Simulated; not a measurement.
# Ni4Se4Sb4, PBE: a self-consistent calculation at fixed positions

Program: an electronic-structure code (development build), plane waves with its own PAW datasets. The cell is a crystal's, with a point defect. It was generated, and needn't be a real material.

## Input

Lengths are in Å, energies in eV and positions fractional. Keys for the starting density, mixing and convergence are left out.

```yaml
crystal:
  lattice:
    - [6.223581, -0.03539, -0.005742]
    - [-0.03539, 6.065646, -0.005089]
    - [-0.005742, -0.005089, 6.067736]
  atoms:
    - { symbol: Ni, position: [0.978312, 0.971219, 0.939187] }
    - { symbol: Se, position: [0.478156, 0.042345, 0.463232] }
    - { symbol: Ni, position: [0.473805, 0.51224, 0.016668] }
    - { symbol: Ni, position: [0.028794, 0.500236, 0.50112] }
    - { symbol: Sb, position: [0.608856, 0.624072, 0.64584] }
    - { symbol: Sb, position: [0.860283, 0.357975, 0.146493] }
    - { symbol: Sb, position: [0.140075, 0.881517, 0.37761] }
    - { symbol: Sb, position: [0.354343, 0.140411, 0.877106] }
    - { symbol: Se, position: [0.41222, 0.37092, 0.374815] }
    - { symbol: Se, position: [0.099787, 0.619485, 0.874798] }
    - { symbol: Se, position: [0.927559, 0.12091, 0.589954] }
    - { symbol: Ni, position: [0.625947, 0.889529, 0.14152] }
kpoints:
  mp_grid: { grid: [3, 3, 3], shift: [0.0, 0.0, 0.0] }
magnetization:
  spin_polarized: false
scf:
  occupations: { method: fermi_dirac }
  lower_state_search: "off"
hamiltonian:
  pseudopotentials: { kind: paw }
  xc: pbe
basis:
  ecutwfc: 420
```

## Result

- Free energy: -71169.7357 eV per cell, -5930.8113 eV per atom (its zero depends on the PAW datasets)
- Energy extrapolated to zero smearing: -71169.6117 eV per cell
- Valence electrons: 196
- k-points at the start of the run: 14
- Spin: not polarised

Electrons near each atom are the smooth valence density's integral over a sphere (radii in Å: Ni 1.38, Se 1.40, Sb 1.40). The spheres may overlap, only waves up to 11 Å⁻¹ are summed, and the values aren't ionic charges.

| Atom | Electrons |
|---|---|
| Ni 1 | 17.77 |
| Se 2 | 15.67 |
| Ni 3 | 17.79 |
| Ni 4 | 17.75 |
| Sb 5 | 13.09 |
| Sb 6 | 13.08 |
| Sb 7 | 13.36 |
| Sb 8 | 13.10 |
| Se 9 | 15.50 |
| Se 10 | 15.10 |
| Se 11 | 15.29 |
| Ni 12 | 17.43 |

Long-wave Fourier components of the smooth valence density, as its integral over the cell times exp(-iG·r), in electrons:

| h k l | d, Å | Re | Im |
|---|---|---|---|
| 1 0 0 | 6.223 | 1.52 | -5.25 |
| 0 0 1 | 6.068 | -0.07 | -3.92 |
| 0 1 0 | 6.065 | 0.15 | -1.40 |
| 1 -1 0 | 4.369 | 8.12 | 2.54 |
| 1 0 -1 | 4.349 | -11.9 | -11.8 |
| 1 0 1 | 4.340 | 0.35 | 24.3 |
| 1 1 0 | 4.319 | 2.58 | 9.72 |
| 0 1 -1 | 4.293 | 5.13 | 13.8 |
| 0 1 1 | 4.286 | -2.77 | 10.3 |
| 1 -1 -1 | 3.546 | 18.8 | -5.57 |
| 1 -1 1 | 3.545 | 24.7 | 16.2 |
| 1 1 -1 | 3.523 | 16.3 | 0.41 |
| 1 1 1 | 3.514 | 18.5 | 11.8 |
| 2 0 0 | 3.112 | 61.4 | 0.36 |

This state isn't known to be the ground state.
